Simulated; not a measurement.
# RbF6PbK2, CAM-B3LYP: a self-consistent calculation at fixed positions

Program: an electronic-structure code (development build), plane waves with its own PAW datasets. The cell is a known structure type with other elements put in, then strained and with its atoms displaced. It was generated, and needn't be a real material.

## Input

Lengths are in Å, energies in eV and positions fractional. Keys for the starting density, mixing and convergence are left out.

```yaml
crystal:
  lattice:
    - [0.055256, 4.923057, 4.902602]
    - [4.959249, 0.0042, 4.953658]
    - [4.941447, 4.956312, 0.022002]
  atoms:
    - { symbol: Rb, position: [0.479794, 0.493933, 0.494099] }
    - { symbol: F, position: [0.728718, 0.229863, 0.251883] }
    - { symbol: F, position: [0.229405, 0.777842, 0.208206] }
    - { symbol: F, position: [0.267188, 0.747612, 0.782222] }
    - { symbol: F, position: [0.736557, 0.246695, 0.792661] }
    - { symbol: F, position: [0.232558, 0.250794, 0.771707] }
    - { symbol: F, position: [0.747406, 0.803165, 0.240534] }
    - { symbol: Pb, position: [0.007192, 0.003308, 0.019867] }
    - { symbol: K, position: [0.251793, 0.254326, 0.232804] }
    - { symbol: K, position: [0.729273, 0.756776, 0.765234] }
kpoints:
  mp_grid: { grid: [2, 2, 2], shift: [0, 0, 0] }
magnetization:
  spin_polarized: false
scf:
  occupations: { method: gaussian, width: 0.285 }
hamiltonian:
  pseudopotentials: { kind: paw }
  xc: cam_b3lyp
basis:
  ecutwfc: 420
```

## Result

The hybrid ran on the mesh above. Its free energy and density were then corrected to a 3×3×3 mesh, by adding the change that a BLYP run showed between the two meshes.

- Free energy: -23179.9410 eV per cell, -2317.9941 eV per atom (its zero depends on the PAW datasets)
- Valence electrons: 83
- k-points at the start of the run: 8
- Spin: not polarised

Electrons near each atom are the smooth valence density's integral over a sphere (radii in Å: Rb 1.40, F 0.96, Pb 1.40, K 1.40). The spheres may overlap, only waves up to 11 Å⁻¹ are summed, and the values aren't ionic charges.

| Atom | Electrons |
|---|---|
| Rb 1 | 7.52 |
| F 2 | 6.69 |
| F 3 | 6.73 |
| F 4 | 6.65 |
| F 5 | 6.65 |
| F 6 | 6.68 |
| F 7 | 6.67 |
| Pb 8 | 11.84 |
| K 9 | 7.74 |
| K 10 | 7.74 |

Long-wave Fourier components of the smooth valence density, as its integral over the cell times exp(-iG·r), in electrons:

| h k l | d, Å | Re | Im |
|---|---|---|---|
| 1 1 1 | 5.719 | 11.3 | -3.58 |
| 0 1 0 | 5.713 | 8.47 | -0.98 |
| 0 0 1 | 5.685 | 11.7 | -1.68 |
| 1 0 0 | 5.634 | 2.35 | -1.30 |
| 1 0 1 | 4.937 | 16.6 | -3.77 |
| 0 1 1 | 4.922 | 16.0 | -3.94 |
| 1 1 0 | 4.917 | 16.5 | 2.88 |
| 1 2 1 | 3.505 | 14.1 | 1.79 |
| 1 1 2 | 3.499 | 14.1 | -1.94 |
| 0 1 -1 | 3.494 | 13.9 | 4.80 |
| 2 1 1 | 3.474 | 11.9 | -0.04 |
| 1 -1 0 | 3.473 | 12.5 | 2.60 |
| 1 0 -1 | 3.453 | 12.3 | 0.29 |
| 1 2 2 | 2.986 | 5.60 | -4.21 |

This state isn't known to be the ground state.
